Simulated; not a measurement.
# Na2Cr2S4, r2SCAN +U: a self-consistent calculation at fixed positions

Program: an electronic-structure code (development build), plane waves with its own PAW datasets. The cell matches entry 9012108 of the Crystallography Open Database, at 0.971 times its volume per atom.

## Input

Lengths are in Å, energies in eV and positions fractional. Keys for the starting density, mixing and convergence are left out.

```yaml
crystal:
  lattice:
    - [3.52127917, 2.03301614, 12.7835871]
    - [-1.76063959, 1.01650807, 6.39179355]
    - [0.0, -2.03301614, 6.39179355]
  atoms:
    - { symbol: Na, position: [0.25, 0.5, 0.5] }
    - { symbol: Na, position: [0.75, 0.5, 0.5] }
    - { symbol: Cr, position: [0.0, 0.0, 0.0] }
    - { symbol: Cr, position: [0.5, 0.0, 0.0] }
    - { symbol: S, position: [0.13335, 0.2667, 0.2667] }
    - { symbol: S, position: [0.63335, 0.2667, 0.2667] }
    - { symbol: S, position: [0.36665, 0.7333, 0.7333] }
    - { symbol: S, position: [0.86665, 0.7333, 0.7333] }
kpoints:
  mp_grid: { grid: [3, 6, 6], shift: [0.0, 0.5, 0.5] }
magnetization:
  spin_polarized: true
scf:
  occupations: { method: fermi_dirac }
hamiltonian:
  pseudopotentials: { kind: paw }
  xc: r2scan
  hubbard:
    projectors: all-electron-ortho-atomic
    sites: [{ species: Cr, l: d, u: 7.79, j: 0.86 }]
basis:
  ecutwfc: 500
```

## Result

- Free energy: -13368.9887 eV per cell, -1671.1236 eV per atom (its zero depends on the PAW datasets)
- Energy extrapolated to zero smearing: -13368.9886 eV per cell
- Valence electrons: 70
- k-points at the start of the run: 33
- Spin: collinear
- Total spin moment of the cell: about 6.0 μB

Electrons near each atom are the smooth valence density's integral over a sphere (radii in Å: Na 1.40, Cr 1.40, S 1.32). The spheres may overlap, only waves up to 11 Å⁻¹ are summed, and the values aren't ionic charges. The spin moments are the program's own, from other spheres that don't overlap.

| Atom | Electrons | Spin moment, μB |
|---|---|---|
| Na 1 | 8.35 | -0.01 |
| Na 2 | 8.35 | -0.01 |
| Cr 3 | 13.37 | 3.07 |
| Cr 4 | 13.37 | 3.07 |
| S 5 | 5.54 | -0.18 |
| S 6 | 5.54 | -0.18 |
| S 7 | 5.54 | -0.18 |
| S 8 | 5.54 | -0.18 |

Long-wave Fourier components of the smooth valence density, as its integral over the cell times exp(-iG·r), in electrons:

| h k l | d, Å | Re | Im |
|---|---|---|---|
| 2 1 1 | 6.392 | 14.9 | 0.00 |
| 4 2 2 | 3.196 | 23.3 | 0.00 |
| 0 1 0 | 3.012 | 4.20 | 0.00 |
| 0 0 1 | 3.012 | 4.20 | 0.00 |
| 2 0 0 | 3.012 | 4.20 | 0.00 |
| 2 1 0 | 2.906 | 21.4 | 0.00 |
| 2 0 1 | 2.906 | 21.4 | 0.00 |
| 0 1 1 | 2.906 | 21.4 | 0.00 |
| 2 2 1 | 2.573 | 36.3 | 0.00 |
| 2 1 2 | 2.573 | 36.3 | 0.00 |
| 4 1 1 | 2.573 | 36.3 | 0.00 |
| 4 2 1 | 2.387 | 0.53 | 0.00 |
| 4 1 2 | 2.387 | 0.53 | 0.00 |
| 2 2 2 | 2.387 | 0.53 | 0.00 |

This state isn't known to be the ground state.
